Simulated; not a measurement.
# F4Cu4O4H4, PBE: a self-consistent calculation at fixed positions

Program: an electronic-structure code (development build), plane waves with its own PAW datasets. The cell is strained, with displaced atoms. It was generated, and needn't be a real material.

## Input

Lengths are in Å, energies in eV and positions fractional. Keys for the starting density, mixing and convergence are left out.

```yaml
crystal:
  lattice:
    - [5.29938, -0.028692, -0.02058]
    - [-0.034511, 6.21953, 0.003614]
    - [-1.991953, 0.013336, 4.640482]
  atoms:
    - { symbol: F, position: [0.382844, 0.40319, 0.749721] }
    - { symbol: F, position: [0.128307, 0.879223, 0.274518] }
    - { symbol: F, position: [0.641545, 0.61961, 0.261857] }
    - { symbol: F, position: [0.90153, 0.094532, 0.735225] }
    - { symbol: Cu, position: [0.250042, 0.13165, 0.983964] }
    - { symbol: Cu, position: [0.231241, 0.614319, 0.015511] }
    - { symbol: Cu, position: [0.727933, 0.886208, 0.023405] }
    - { symbol: Cu, position: [0.775911, 0.384302, 0.006471] }
    - { symbol: O, position: [0.156524, 0.366359, 0.169471] }
    - { symbol: O, position: [0.338856, 0.861149, 0.834493] }
    - { symbol: O, position: [0.842246, 0.638792, 0.826224] }
    - { symbol: O, position: [0.646647, 0.149519, 0.169636] }
    - { symbol: H, position: [0.191217, 0.367793, 0.373077] }
    - { symbol: H, position: [0.28665, 0.880925, 0.611316] }
    - { symbol: H, position: [0.781152, 0.637487, 0.60785] }
    - { symbol: H, position: [0.704742, 0.121593, 0.377853] }
kpoints:
  mp_grid: { grid: [4, 3, 4], shift: [0.0, 0.0, 0.5] }
magnetization:
  spin_polarized: false
scf:
  occupations: { method: fermi_dirac }
  lower_state_search: "off"
hamiltonian:
  pseudopotentials: { kind: paw }
  xc: pbe
basis:
  ecutwfc: 420
```

## Result

- Free energy: -32062.6238 eV per cell, -2003.9140 eV per atom (its zero depends on the PAW datasets)
- Energy extrapolated to zero smearing: -32062.4784 eV per cell
- Valence electrons: 132
- k-points at the start of the run: 24
- Spin: not polarised

Electrons near each atom are the smooth valence density's integral over a sphere (radii in Å: F 0.96, Cu 1.40, O 0.95, H 0.66). The spheres may overlap, only waves up to 11 Å⁻¹ are summed, and the values aren't ionic charges.

| Atom | Electrons |
|---|---|
| F 1 | 6.69 |
| F 2 | 6.69 |
| F 3 | 6.71 |
| F 4 | 6.73 |
| Cu 5 | 19.39 |
| Cu 6 | 19.21 |
| Cu 7 | 19.01 |
| Cu 8 | 19.27 |
| O 9 | 5.95 |
| O 10 | 5.80 |
| O 11 | 5.84 |
| O 12 | 5.88 |
| H 13 | 1.04 |
| H 14 | 0.86 |
| H 15 | 0.93 |
| H 16 | 1.01 |

Long-wave Fourier components of the smooth valence density, as its integral over the cell times exp(-iG·r), in electrons:

| h k l | d, Å | Re | Im |
|---|---|---|---|
| 0 1 0 | 6.219 | -1.52 | 0.01 |
| 1 0 0 | 4.861 | 3.10 | -0.72 |
| 0 0 1 | 4.633 | 72.4 | -3.05 |
| 1 0 -1 | 4.321 | -2.59 | -1.09 |
| 1 -1 0 | 3.848 | 2.76 | 2.02 |
| 1 1 0 | 3.812 | -0.56 | -0.79 |
| 0 1 1 | 3.717 | 1.56 | -0.89 |
| 0 1 -1 | 3.713 | -5.66 | -3.51 |
| 1 -1 -1 | 3.564 | -8.24 | -0.70 |
| 1 1 -1 | 3.533 | -11.5 | -1.41 |
| 0 2 0 | 3.110 | 5.69 | 0.20 |
| 1 0 1 | 2.837 | 4.42 | -0.14 |
| 1 -2 0 | 2.631 | 26.1 | 3.67 |
| 2 0 -1 | 2.625 | -20.1 | -6.96 |

This state isn't known to be the ground state.
